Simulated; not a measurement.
# Sn6Hf10, a composed functional: a self-consistent calculation at fixed positions

Program: an electronic-structure code (development build), plane waves with its own PAW datasets. The cell is strained, with displaced atoms. It was generated, and needn't be a real material.

## Input

Lengths are in Å, energies in eV and positions fractional. Keys for the starting density, mixing and convergence are left out.

```yaml
crystal:
  lattice:
    - [8.149259, 0.109074, -0.081079]
    - [-3.980169, 7.242008, -0.029001]
    - [-0.055534, -0.054999, 5.720389]
  atoms:
    - { symbol: Sn, position: [0.595974, 0.011183, 0.261453] }
    - { symbol: Sn, position: [0.612077, 0.603039, 0.733968] }
    - { symbol: Sn, position: [0.000713, 0.622312, 0.211894] }
    - { symbol: Sn, position: [0.382313, 0.992665, 0.718835] }
    - { symbol: Sn, position: [0.395484, 0.371648, 0.221925] }
    - { symbol: Sn, position: [0.972282, 0.388304, 0.745469] }
    - { symbol: Hf, position: [0.354594, 0.657964, 0.002493] }
    - { symbol: Hf, position: [0.668823, 0.337106, 0.495746] }
    - { symbol: Hf, position: [0.668723, 0.346086, 0.999398] }
    - { symbol: Hf, position: [0.349261, 0.665818, 0.474479] }
    - { symbol: Hf, position: [0.211077, 0.986395, 0.246525] }
    - { symbol: Hf, position: [0.236958, 0.251542, 0.75828] }
    - { symbol: Hf, position: [0.99987, 0.241983, 0.223683] }
    - { symbol: Hf, position: [0.782503, 0.015255, 0.753461] }
    - { symbol: Hf, position: [0.768553, 0.748769, 0.226032] }
    - { symbol: Hf, position: [0.992328, 0.751119, 0.731241] }
kpoints:
  mp_grid: { grid: [3, 3, 3], shift: [0.0, 0.0, 0.0] }
magnetization:
  spin_polarized: false
scf:
  occupations: { method: fermi_dirac }
  lower_state_search: "off"
hamiltonian:
  pseudopotentials: { kind: paw }
  xc: { exchange: b88, correlation: vwn5 }
basis:
  ecutwfc: 420
```

## Result

- Free energy: -195024.3133 eV per cell, -12189.0196 eV per atom (its zero depends on the PAW datasets)
- Energy extrapolated to zero smearing: -195024.1014 eV per cell
- Valence electrons: 344
- k-points at the start of the run: 14
- Spin: not polarised

Electrons near each atom are the smooth valence density's integral over a sphere (radii in Å: Sn 1.40, Hf 1.40). The spheres may overlap, only waves up to 11 Å⁻¹ are summed, and the values aren't ionic charges.

| Atom | Electrons |
|---|---|
| Sn 1 | 12.63 |
| Sn 2 | 12.77 |
| Sn 3 | 12.80 |
| Sn 4 | 12.59 |
| Sn 5 | 12.78 |
| Sn 6 | 12.76 |
| Hf 7 | 24.18 |
| Hf 8 | 24.30 |
| Hf 9 | 24.32 |
| Hf 10 | 24.16 |
| Hf 11 | 24.00 |
| Hf 12 | 23.95 |
| Hf 13 | 23.92 |
| Hf 14 | 23.92 |
| Hf 15 | 24.03 |
| Hf 16 | 24.00 |

Long-wave Fourier components of the smooth valence density, as its integral over the cell times exp(-iG·r), in electrons:

| h k l | d, Å | Re | Im |
|---|---|---|---|
| 0 1 0 | 7.294 | -14.9 | -0.84 |
| 1 0 0 | 7.192 | -2.99 | 5.98 |
| 1 -1 0 | 7.035 | 1.16 | -5.06 |
| 0 0 1 | 5.719 | 7.25 | -3.92 |
| 0 1 -1 | 4.542 | -11.7 | -2.83 |
| 1 0 -1 | 4.535 | 9.85 | -1.21 |
| 0 1 1 | 4.460 | -0.15 | -4.59 |
| 1 -1 -1 | 4.454 | 11.6 | 4.21 |
| 1 -1 1 | 4.421 | 5.46 | 5.51 |
| 1 0 1 | 4.420 | -0.40 | 3.63 |
| 1 1 0 | 4.224 | 28.7 | -6.83 |
| 1 -2 0 | 4.128 | 9.59 | -1.01 |
| 2 -1 0 | 4.073 | 26.5 | -12.2 |
| 0 2 0 | 3.647 | -49.9 | -1.47 |

This state isn't known to be the ground state.
